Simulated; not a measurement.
# TlBa2Sb2, HSE06: a self-consistent calculation at fixed positions

Program: an electronic-structure code (development build), plane waves with its own PAW datasets. The cell is a known structure type with other elements put in, at an estimated volume. It was generated, and needn't be a real material.

## Input

Lengths are in Å, energies in eV and positions fractional. Keys for the starting density, mixing and convergence are left out.

```yaml
crystal:
  lattice:
    - [-2.409761, 3.857445, 4.967442]
    - [4.819523, 0.0, 0.0]
    - [2.409761, 3.857445, -4.967442]
  atoms:
    - { symbol: Tl, position: [0.0, 0.0, 0.0] }
    - { symbol: Ba, position: [0.72021, 0.22021, 0.27979] }
    - { symbol: Ba, position: [0.27979, 0.77979, 0.72021] }
    - { symbol: Sb, position: [0.7016, 0.5, 0.7016] }
    - { symbol: Sb, position: [0.2984, 0.5, 0.2984] }
kpoints:
  mp_grid: { grid: [2, 3, 2], shift: [0, 0, 0] }
magnetization:
  spin_polarized: false
scf:
  occupations: { method: fermi_dirac, width: 0.0104 }
hamiltonian:
  pseudopotentials: { kind: paw }
  xc: hse06
basis:
  ecutwfc: 420
```

## Result

The hybrid ran on the mesh above. Its free energy and density were then corrected to a 3×4×3 mesh, by adding the change that a PBE run showed between the two meshes.

- Free energy: -36337.8791 eV per cell, -7267.5758 eV per atom (its zero depends on the PAW datasets)
- Valence electrons: 63
- k-points at the start of the run: 6
- Spin: not polarised

Electrons near each atom are the smooth valence density's integral over a sphere (radii in Å: Tl 1.40, Ba 1.40, Sb 1.40). The spheres may overlap, only waves up to 11 Å⁻¹ are summed, and the values aren't ionic charges.

| Atom | Electrons |
|---|---|
| Tl 1 | 11.26 |
| Ba 2 | 7.36 |
| Ba 3 | 7.36 |
| Sb 4 | 13.10 |
| Sb 5 | 13.10 |

Long-wave Fourier components of the smooth valence density, as its integral over the cell times exp(-iG·r), in electrons:

| h k l | d, Å | Re | Im |
|---|---|---|---|
| 1 0 0 | 6.093 | 0.41 | 0.00 |
| 0 0 1 | 6.093 | 0.41 | 0.00 |
| 1 0 -1 | 4.967 | 22.5 | 0.00 |
| 0 1 0 | 4.336 | -11.3 | 0.00 |
| 1 -1 -1 | 4.336 | -11.3 | 0.00 |
| 0 1 1 | 4.088 | 5.06 | 0.00 |
| 1 -1 0 | 4.088 | 5.06 | 0.00 |
| 1 0 1 | 3.857 | 0.88 | 0.00 |
| 1 1 0 | 3.156 | 19.7 | 0.00 |
| 2 -1 -1 | 3.156 | 19.8 | 0.00 |
| 0 1 -1 | 3.156 | 19.7 | 0.00 |
| 1 -1 -2 | 3.156 | 19.8 | 0.00 |
| 2 0 0 | 3.047 | -14.3 | 0.00 |
| 0 0 2 | 3.047 | -14.3 | 0.00 |

This state isn't known to be the ground state.
